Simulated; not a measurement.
# Cd2Cr4O8, PBE +U: a self-consistent calculation at fixed positions

Program: an electronic-structure code (development build), plane waves with its own PAW datasets. The cell matches entry 9012052 of the Crystallography Open Database, at 1.011 times its volume per atom.

## Input

Lengths are in Å, energies in eV and positions fractional. Keys for the starting density, mixing and convergence are left out.

```yaml
crystal:
  lattice:
    - [0.0, 4.31416925, 4.31416925]
    - [4.31416925, 0.0, 4.31416925]
    - [4.31416925, 4.31416925, 0.0]
  atoms:
    - { symbol: Cd, position: [0.0, 0.0, 0.0] }
    - { symbol: Cd, position: [0.25, 0.25, 0.25] }
    - { symbol: Cr, position: [0.625, 0.625, 0.625] }
    - { symbol: Cr, position: [0.125, 0.625, 0.625] }
    - { symbol: Cr, position: [0.625, 0.625, 0.125] }
    - { symbol: Cr, position: [0.625, 0.125, 0.625] }
    - { symbol: O, position: [0.3896, 0.3896, 0.3896] }
    - { symbol: O, position: [0.4188, 0.8604, 0.8604] }
    - { symbol: O, position: [0.3896, 0.3896, 0.8312] }
    - { symbol: O, position: [0.8604, 0.4188, 0.8604] }
    - { symbol: O, position: [0.8312, 0.3896, 0.3896] }
    - { symbol: O, position: [0.8604, 0.8604, 0.8604] }
    - { symbol: O, position: [0.3896, 0.8312, 0.3896] }
    - { symbol: O, position: [0.8604, 0.8604, 0.4188] }
kpoints:
  mp_grid: { grid: [4, 4, 4], shift: [0.0, 0.0, 0.0] }
magnetization:
  spin_polarized: true
scf:
  occupations: { method: fermi_dirac }
hamiltonian:
  pseudopotentials: { kind: paw }
  xc: pbe
  hubbard:
    projectors: all-electron-ortho-atomic
    sites: [{ species: Cr, l: d, u_eff: 4.56 }]
basis:
  ecutwfc: 420
```

## Result

- Free energy: -34553.6735 eV per cell, -2468.1195 eV per atom (its zero depends on the PAW datasets)
- Energy extrapolated to zero smearing: -34553.6735 eV per cell
- Valence electrons: 144
- k-points at the start of the run: 8
- Spin: collinear
- Total spin moment of the cell: about 12.0 μB

Electrons near each atom are the smooth valence density's integral over a sphere (radii in Å: Cd 1.40, Cr 1.40, O 0.95). The spheres may overlap, only waves up to 11 Å⁻¹ are summed, and the values aren't ionic charges. The spin moments are the program's own, from other spheres that don't overlap.

| Atom | Electrons | Spin moment, μB |
|---|---|---|
| Cd 1 | 19.06 | 0.00 |
| Cd 2 | 19.06 | 0.00 |
| Cr 3 | 13.73 | 2.57 |
| Cr 4 | 13.73 | 2.57 |
| Cr 5 | 13.73 | 2.57 |
| Cr 6 | 13.73 | 2.57 |
| O 7 | 5.75 | -0.06 |
| O 8 | 5.75 | -0.06 |
| O 9 | 5.75 | -0.06 |
| O 10 | 5.75 | -0.06 |
| O 11 | 5.75 | -0.06 |
| O 12 | 5.75 | -0.06 |
| O 13 | 5.75 | -0.06 |
| O 14 | 5.75 | -0.06 |

Long-wave Fourier components of the smooth valence density, as its integral over the cell times exp(-iG·r), in electrons:

| h k l | d, Å | Re | Im |
|---|---|---|---|
| 0 0 1 | 4.982 | -3.81 | 3.81 |
| 0 1 0 | 4.982 | -3.81 | 3.81 |
| 1 0 0 | 4.982 | -3.81 | 3.81 |
| 1 1 1 | 4.982 | -3.81 | -3.81 |
| 1 2 1 | 3.051 | 28.4 | 0.00 |
| 2 1 1 | 3.051 | 28.4 | 0.00 |
| 0 1 -1 | 3.051 | 28.4 | 0.00 |
| 1 0 -1 | 3.051 | 28.4 | 0.00 |
| 1 1 2 | 3.051 | 28.4 | 0.00 |
| 1 -1 0 | 3.051 | 28.4 | 0.00 |
| 0 1 2 | 2.602 | 22.9 | 22.9 |
| 0 2 1 | 2.602 | 22.9 | 22.9 |
| 1 0 2 | 2.602 | 22.9 | 22.9 |
| 1 1 -1 | 2.602 | 22.9 | -22.9 |

This state isn't known to be the ground state.
